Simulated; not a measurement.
# MgSr, a composed functional: a self-consistent calculation at fixed positions

Program: an electronic-structure code (development build), plane waves with its own PAW datasets. The cell is strained, with displaced atoms. It was generated, and needn't be a real material.

## Input

Lengths are in Å, energies in eV and positions fractional. Keys for the starting density, mixing and convergence are left out.

```yaml
crystal:
  lattice:
    - [4.017363, -0.031998, -0.010714]
    - [-0.031998, 3.85674, 0.024658]
    - [-0.010714, 0.024658, 3.96439]
  atoms:
    - { symbol: Mg, position: [0.954973, 0.993683, 0.965413] }
    - { symbol: Sr, position: [0.499831, 0.482488, 0.603811] }
kpoints:
  mp_grid: { grid: [5, 5, 5], shift: [0.5, 0.0, 0.0] }
magnetization:
  spin_polarized: false
scf:
  occupations: { method: fermi_dirac }
  lower_state_search: "off"
hamiltonian:
  pseudopotentials: { kind: paw }
  xc: { exchange: { rpbe: 0.54, b88: 0.46 }, correlation: pbe }
basis:
  ecutwfc: 420
```

## Result

- Free energy: -5479.7392 eV per cell, -2739.8696 eV per atom (its zero depends on the PAW datasets)
- Energy extrapolated to zero smearing: -5479.7174 eV per cell
- Valence electrons: 20
- k-points at the start of the run: 63
- Spin: not polarised

Electrons near each atom are the smooth valence density's integral over a sphere (radii in Å: Mg 1.40, Sr 1.40). The spheres may overlap, only waves up to 11 Å⁻¹ are summed, and the values aren't ionic charges.

| Atom | Electrons |
|---|---|
| Mg 1 | 8.93 |
| Sr 2 | 8.12 |

Long-wave Fourier components of the smooth valence density, as its integral over the cell times exp(-iG·r), in electrons:

| h k l | d, Å | Re | Im |
|---|---|---|---|
| 1 0 0 | 4.017 | 1.56 | 2.23 |
| 0 0 1 | 3.964 | 2.95 | 5.40 |
| 0 1 0 | 3.856 | 2.00 | -0.34 |
| 1 0 -1 | 2.829 | 10.2 | 3.04 |
| 1 0 1 | 2.814 | 9.39 | 0.73 |
| 1 -1 0 | 2.805 | 10.8 | 1.20 |
| 0 1 1 | 2.782 | 10.2 | -0.42 |
| 1 1 0 | 2.760 | 10.5 | 2.61 |
| 0 1 -1 | 2.747 | 9.66 | 1.65 |
| 1 -1 -1 | 2.303 | 3.43 | -1.50 |
| 1 -1 1 | 2.276 | 3.21 | 4.91 |
| 1 1 1 | 2.271 | 2.57 | 4.77 |
| 1 1 -1 | 2.259 | 3.85 | -1.50 |
| 2 0 0 | 2.009 | 7.24 | 3.11 |

This state isn't known to be the ground state.
